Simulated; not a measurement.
# Tm2S3Rb2, a composed functional: a self-consistent calculation at fixed positions

Program: an electronic-structure code (development build), plane waves with its own PAW datasets. The cell is a crystal's, with a point defect. It was generated, and needn't be a real material.

## Input

Lengths are in Å, energies in eV and positions fractional. Keys for the starting density, mixing and convergence are left out.

```yaml
crystal:
  lattice:
    - [6.047585, 3.470515, 0.045451]
    - [-2.033079, 3.500335, -0.045157]
    - [-1.938679, 1.122535, 7.63563]
  atoms:
    - { symbol: Tm, position: [0.254662, 0.201631, 0.49241] }
    - { symbol: Tm, position: [0.725516, 0.794939, 0.465567] }
    - { symbol: S, position: [0.137342, 0.659794, 0.683975] }
    - { symbol: S, position: [0.373234, 0.831134, 0.313784] }
    - { symbol: S, position: [0.89163, 0.387948, 0.310232] }
    - { symbol: Rb, position: [0.015763, 0.0144, 0.010234] }
    - { symbol: Rb, position: [0.528312, 0.574587, 0.980593] }
kpoints:
  mp_grid: { grid: [3, 5, 3], shift: [0.0, 0.0, 0.0] }
magnetization:
  spin_polarized: false
scf:
  occupations: { method: fermi_dirac }
  lower_state_search: "off"
hamiltonian:
  pseudopotentials: { kind: paw }
  xc: { exchange: rpbe, correlation: lda }
total_charge: -2
basis:
  ecutwfc: 420
```

## Result

- Free energy: -35401.1814 eV per cell, -5057.3116 eV per atom (its zero depends on the PAW datasets)
- Energy extrapolated to zero smearing: -35400.8265 eV per cell
- Valence electrons: 84
- k-points at the start of the run: 23
- Spin: not polarised

Electrons near each atom are the smooth valence density's integral over a sphere (radii in Å: Tm 1.40, S 1.32, Rb 1.40). The spheres may overlap, only waves up to 11 Å⁻¹ are summed, and the values aren't ionic charges.

| Atom | Electrons |
|---|---|
| Tm 1 | 21.13 |
| Tm 2 | 21.05 |
| S 3 | 5.53 |
| S 4 | 5.64 |
| S 5 | 5.57 |
| Rb 6 | 7.56 |
| Rb 7 | 7.55 |

Long-wave Fourier components of the smooth valence density, as its integral over the cell times exp(-iG·r), in electrons:

| h k l | d, Å | Re | Im |
|---|---|---|---|
| 0 0 1 | 7.664 | -33.3 | -10.1 |
| 1 0 0 | 6.907 | 0.02 | -4.04 |
| 1 0 -1 | 5.522 | -3.67 | 1.04 |
| 1 0 1 | 4.812 | 8.10 | 4.54 |
| 0 1 0 | 3.935 | 7.91 | 6.19 |
| 0 1 1 | 3.892 | -8.05 | -2.57 |
| 0 0 2 | 3.832 | 36.1 | 12.3 |
| 1 0 -2 | 3.565 | 2.94 | 5.09 |
| 1 1 0 | 3.459 | -23.2 | -9.60 |
| 1 -1 -1 | 3.454 | -20.2 | 0.58 |
| 2 0 0 | 3.453 | -23.8 | -3.64 |
| 1 -1 0 | 3.380 | 30.7 | 3.36 |
| 1 1 1 | 3.330 | 31.9 | 5.00 |
| 2 0 -1 | 3.324 | 33.1 | -3.09 |

This state isn't known to be the ground state.
